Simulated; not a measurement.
# OLi2, BLYP: a self-consistent calculation at fixed positions

Program: an electronic-structure code (development build), plane waves with its own PAW datasets. The cell is strained, with displaced atoms. It was generated, and needn't be a real material.

## Input

Lengths are in Å, energies in eV and positions fractional. Keys for the starting density, mixing and convergence are left out.

```yaml
crystal:
  lattice:
    - [0.001806, 2.301414, 2.297463]
    - [2.300152, 0.001808, 2.297461]
    - [2.298993, 2.300253, 0.002967]
  atoms:
    - { symbol: O, position: [0.995568, 0.99423, 0.009685] }
    - { symbol: Li, position: [0.235879, 0.263013, 0.273376] }
    - { symbol: Li, position: [0.742646, 0.774033, 0.78698] }
kpoints:
  mp_grid: { grid: [7, 7, 7], shift: [0.0, 0.0, 0.0] }
magnetization:
  spin_polarized: false
scf:
  occupations: { method: cold, width: 0.0456 }
  lower_state_search: "off"
hamiltonian:
  pseudopotentials: { kind: paw }
  xc: blyp
basis:
  ecutwfc: 420
```

## Result

- Free energy: -982.8164 eV per cell, -327.6055 eV per atom (its zero depends on the PAW datasets)
- Energy extrapolated to zero smearing: -982.8164 eV per cell
- Valence electrons: 12
- k-points at the start of the run: 172
- Spin: not polarised

Electrons near each atom are the smooth valence density's integral over a sphere (radii in Å: O 0.95, Li 1.40). The spheres may overlap, only waves up to 11 Å⁻¹ are summed, and the values aren't ionic charges.

| Atom | Electrons |
|---|---|
| O 1 | 5.74 |
| Li 2 | 3.79 |
| Li 3 | 3.85 |

Long-wave Fourier components of the smooth valence density, as its integral over the cell times exp(-iG·r), in electrons:

| h k l | d, Å | Re | Im |
|---|---|---|---|
| 1 1 1 | 2.656 | 3.91 | 0.11 |
| 1 0 0 | 2.654 | 4.32 | 0.12 |
| 0 1 0 | 2.654 | 4.37 | 0.15 |
| 0 0 1 | 2.652 | 4.38 | -0.28 |
| 1 0 1 | 2.300 | 0.38 | 0.28 |
| 0 1 1 | 2.299 | 0.51 | 0.90 |
| 1 1 0 | 2.296 | 0.34 | 0.40 |
| 1 1 2 | 1.626 | 4.45 | -1.19 |
| 2 1 1 | 1.626 | 4.65 | -0.37 |
| 1 -1 0 | 1.626 | 4.68 | 0.46 |
| 1 2 1 | 1.625 | 4.53 | -0.81 |
| 0 1 -1 | 1.624 | 4.70 | 0.40 |
| 1 0 -1 | 1.623 | 4.62 | 0.85 |
| 2 1 2 | 1.387 | 1.78 | -0.16 |

This state isn't known to be the ground state.
